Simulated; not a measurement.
# O8Mn2W2, r2SCAN: a self-consistent calculation at fixed positions

Program: an electronic-structure code (development build), plane waves with its own PAW datasets. The cell matches entry 8103833 of the Crystallography Open Database, at 0.993 times its volume per atom.

## Input

Lengths are in Å, energies in eV and positions fractional. Keys for the starting density, mixing and convergence are left out.

```yaml
crystal:
  lattice:
    - [4.80856383, 0.0, 0.0]
    - [0.0, 5.74633354, 0.0]
    - [0.0761489, 0.0, 4.95761933]
  atoms:
    - { symbol: O, position: [0.2528, 0.3776, 0.108] }
    - { symbol: O, position: [0.7472, 0.3776, 0.392] }
    - { symbol: O, position: [0.7472, 0.6224, 0.892] }
    - { symbol: O, position: [0.2528, 0.6224, 0.608] }
    - { symbol: O, position: [0.21, 0.0987, 0.5568] }
    - { symbol: O, position: [0.79, 0.0987, 0.9432] }
    - { symbol: O, position: [0.79, 0.9013, 0.4432] }
    - { symbol: O, position: [0.21, 0.9013, 0.0568] }
    - { symbol: Mn, position: [0.5, 0.6804, 0.25] }
    - { symbol: Mn, position: [0.5, 0.3196, 0.75] }
    - { symbol: W, position: [0.0, 0.1815, 0.25] }
    - { symbol: W, position: [0.0, 0.8185, 0.75] }
kpoints:
  mp_grid: { grid: [4, 3, 4], shift: [0.0, 0.0, 0.5] }
magnetization:
  spin_polarized: false
scf:
  occupations: { method: fermi_dirac, width: 0.1046 }
  lower_state_search: "off"
hamiltonian:
  pseudopotentials: { kind: paw }
  xc: r2scan
basis:
  ecutwfc: 500
```

## Result

- Free energy: -33150.8833 eV per cell, -2762.5736 eV per atom (its zero depends on the PAW datasets)
- Energy extrapolated to zero smearing: -33150.6566 eV per cell
- Valence electrons: 106
- k-points at the start of the run: 16
- Spin: not polarised

Electrons near each atom are the smooth valence density's integral over a sphere (radii in Å: O 0.95, Mn 1.40, W 1.40). The spheres may overlap, only waves up to 11 Å⁻¹ are summed, and the values aren't ionic charges.

| Atom | Electrons |
|---|---|
| O 1 | 5.79 |
| O 2 | 5.79 |
| O 3 | 5.79 |
| O 4 | 5.79 |
| O 5 | 5.81 |
| O 6 | 5.81 |
| O 7 | 5.81 |
| O 8 | 5.81 |
| Mn 9 | 14.20 |
| Mn 10 | 14.20 |
| W 11 | 13.64 |
| W 12 | 13.64 |

Long-wave Fourier components of the smooth valence density, as its integral over the cell times exp(-iG·r), in electrons:

| h k l | d, Å | Re | Im |
|---|---|---|---|
| 0 1 0 | 5.746 | 0.31 | 0.00 |
| 1 0 0 | 4.808 | 0.29 | 0.00 |
| 0 1 1 | 3.754 | 0.37 | 0.00 |
| 0 1 -1 | 3.754 | -0.37 | 0.00 |
| 1 1 0 | 3.688 | 21.1 | 0.00 |
| 1 -1 0 | 3.688 | 21.1 | 0.00 |
| 1 1 1 | 2.976 | -30.5 | 0.00 |
| 1 -1 1 | 2.976 | 30.5 | 0.00 |
| 1 1 -1 | 2.942 | 29.8 | 0.00 |
| 1 -1 -1 | 2.942 | -29.8 | 0.00 |
| 0 2 0 | 2.873 | -15.6 | 0.00 |
| 0 2 1 | 2.486 | -7.73 | 0.00 |
| 0 2 -1 | 2.486 | 7.73 | 0.00 |
| 0 0 2 | 2.479 | -14.5 | 0.00 |

This state isn't known to be the ground state.
